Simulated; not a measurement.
# W2Se4, r2SCAN: a self-consistent calculation at fixed positions

Program: an electronic-structure code (development build), plane waves with its own PAW datasets. The cell is strained, with displaced atoms. It was generated, and needn't be a real material.

## Input

Lengths are in Å, energies in eV and positions fractional. Keys for the starting density, mixing and convergence are left out.

```yaml
crystal:
  lattice:
    - [1.545318, 2.810592, 0.005809]
    - [-1.640866, 2.865756, -0.017799]
    - [0.093071, -0.027289, 12.456396]
  atoms:
    - { symbol: W, position: [0.355194, 0.337622, 0.249553] }
    - { symbol: W, position: [0.678548, 0.651236, 0.749504] }
    - { symbol: Se, position: [0.336913, 0.342791, 0.619933] }
    - { symbol: Se, position: [0.684321, 0.665499, 0.120516] }
    - { symbol: Se, position: [0.326664, 0.337171, 0.878889] }
    - { symbol: Se, position: [0.679959, 0.67096, 0.377616] }
kpoints:
  mp_grid: { grid: [7, 6, 2], shift: [0.5, 0.0, 0.5] }
magnetization:
  spin_polarized: false
scf:
  occupations: { method: fermi_dirac, width: 0.047 }
  lower_state_search: "off"
hamiltonian:
  pseudopotentials: { kind: paw }
  xc: r2scan
basis:
  ecutwfc: 500
```

## Result

- Free energy: -42710.0914 eV per cell, -7118.3486 eV per atom (its zero depends on the PAW datasets)
- Energy extrapolated to zero smearing: -42710.0914 eV per cell
- Valence electrons: 92
- k-points at the start of the run: 42
- Spin: not polarised

Electrons near each atom are the smooth valence density's integral over a sphere (radii in Å: W 1.40, Se 1.40). The spheres may overlap, only waves up to 11 Å⁻¹ are summed, and the values aren't ionic charges.

| Atom | Electrons |
|---|---|
| W 1 | 12.80 |
| W 2 | 12.79 |
| Se 3 | 15.41 |
| Se 4 | 15.41 |
| Se 5 | 15.41 |
| Se 6 | 15.43 |

Long-wave Fourier components of the smooth valence density, as its integral over the cell times exp(-iG·r), in electrons:

| h k l | d, Å | Re | Im |
|---|---|---|---|
| 0 0 1 | 12.455 | 0.04 | -0.13 |
| 0 0 2 | 6.228 | -20.7 | -0.11 |
| 0 0 3 | 4.152 | 0.13 | 0.30 |
| 0 0 4 | 3.114 | -29.0 | -0.67 |
| 1 1 0 | 2.837 | -28.1 | 1.95 |
| 0 1 0 | 2.818 | -29.1 | 0.29 |
| 1 1 -1 | 2.768 | 11.3 | -1.33 |
| 1 1 1 | 2.764 | -12.5 | 0.41 |
| 0 1 -1 | 2.758 | -13.3 | 0.79 |
| 0 1 1 | 2.740 | 13.2 | -1.15 |
| 1 0 0 | 2.737 | -25.5 | 1.55 |
| 1 0 1 | 2.680 | 14.5 | 0.05 |
| 1 0 -1 | 2.668 | -13.3 | -0.18 |
| 1 1 -2 | 2.586 | 3.55 | 0.81 |

This state isn't known to be the ground state.
